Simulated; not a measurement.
# F7Rb2Hg2, a composed functional: a self-consistent calculation at fixed positions

Program: an electronic-structure code (development build), plane waves with its own PAW datasets. The cell is a crystal's, with a point defect. It was generated, and needn't be a real material.

## Input

Lengths are in Å, energies in eV and positions fractional. Keys for the starting density, mixing and convergence are left out.

```yaml
crystal:
  lattice:
    - [-0.006649, 6.30497, -0.011195]
    - [6.28672, -0.006649, -0.008097]
    - [3.147565, 3.159571, -5.869451]
  atoms:
    - { symbol: F, position: [0.849848, 0.340327, 0.695154] }
    - { symbol: F, position: [0.312916, 0.482004, 0.718483] }
    - { symbol: F, position: [0.441325, 0.946154, 0.714694] }
    - { symbol: F, position: [0.926939, 0.79205, 0.721186] }
    - { symbol: F, position: [0.663634, 0.521203, 0.242033] }
    - { symbol: F, position: [0.045484, 0.168799, 0.265448] }
    - { symbol: F, position: [0.551067, 0.050025, 0.221565] }
    - { symbol: Rb, position: [0.226285, 0.272707, 0.51701] }
    - { symbol: Rb, position: [0.775088, 0.782476, 0.487281] }
    - { symbol: Hg, position: [0.48451, 0.987835, 0.020877] }
    - { symbol: Hg, position: [0.993179, 0.49765, 0.01938] }
kpoints:
  mp_grid: { grid: [3, 3, 3], shift: [0.0, 0.5, 0.0] }
magnetization:
  spin_polarized: false
scf:
  occupations: { method: fermi_dirac }
  lower_state_search: "off"
hamiltonian:
  pseudopotentials: { kind: paw }
  xc: { exchange: { pbe: 0.27, rpbe: 0.73 }, correlation: lda }
basis:
  ecutwfc: 420
```

## Result

- Free energy: -40199.4658 eV per cell, -3654.4969 eV per atom (its zero depends on the PAW datasets)
- Energy extrapolated to zero smearing: -40199.3506 eV per cell
- Valence electrons: 107
- k-points at the start of the run: 14
- Spin: not polarised

Electrons near each atom are the smooth valence density's integral over a sphere (radii in Å: F 0.96, Rb 1.40, Hg 1.40). The spheres may overlap, only waves up to 11 Å⁻¹ are summed, and the values aren't ionic charges.

| Atom | Electrons |
|---|---|
| F 1 | 6.63 |
| F 2 | 6.61 |
| F 3 | 6.59 |
| F 4 | 6.61 |
| F 5 | 6.65 |
| F 6 | 6.65 |
| F 7 | 6.72 |
| Rb 8 | 7.55 |
| Rb 9 | 7.57 |
| Hg 10 | 18.48 |
| Hg 11 | 18.30 |

Long-wave Fourier components of the smooth valence density, as its integral over the cell times exp(-iG·r), in electrons:

| h k l | d, Å | Re | Im |
|---|---|---|---|
| 0 0 1 | 5.860 | 14.5 | 2.10 |
| 1 0 1 | 5.561 | 2.94 | 3.71 |
| 0 1 1 | 5.546 | -7.16 | -3.53 |
| 1 0 0 | 5.544 | -0.12 | 4.82 |
| 0 1 0 | 5.534 | 1.16 | -3.79 |
| 1 -1 0 | 4.457 | -22.6 | 1.76 |
| 1 1 1 | 4.447 | -31.0 | -1.26 |
| 1 1 2 | 3.550 | -34.0 | 12.7 |
| 1 -1 1 | 3.548 | -38.3 | -6.55 |
| 1 -1 -1 | 3.546 | -35.3 | 0.02 |
| 1 1 0 | 3.535 | -40.4 | -7.17 |
| 1 0 2 | 3.326 | 4.00 | -2.24 |
| 0 1 2 | 3.322 | -2.34 | 4.66 |
| 1 0 -1 | 3.316 | -9.76 | -4.41 |

This state isn't known to be the ground state.
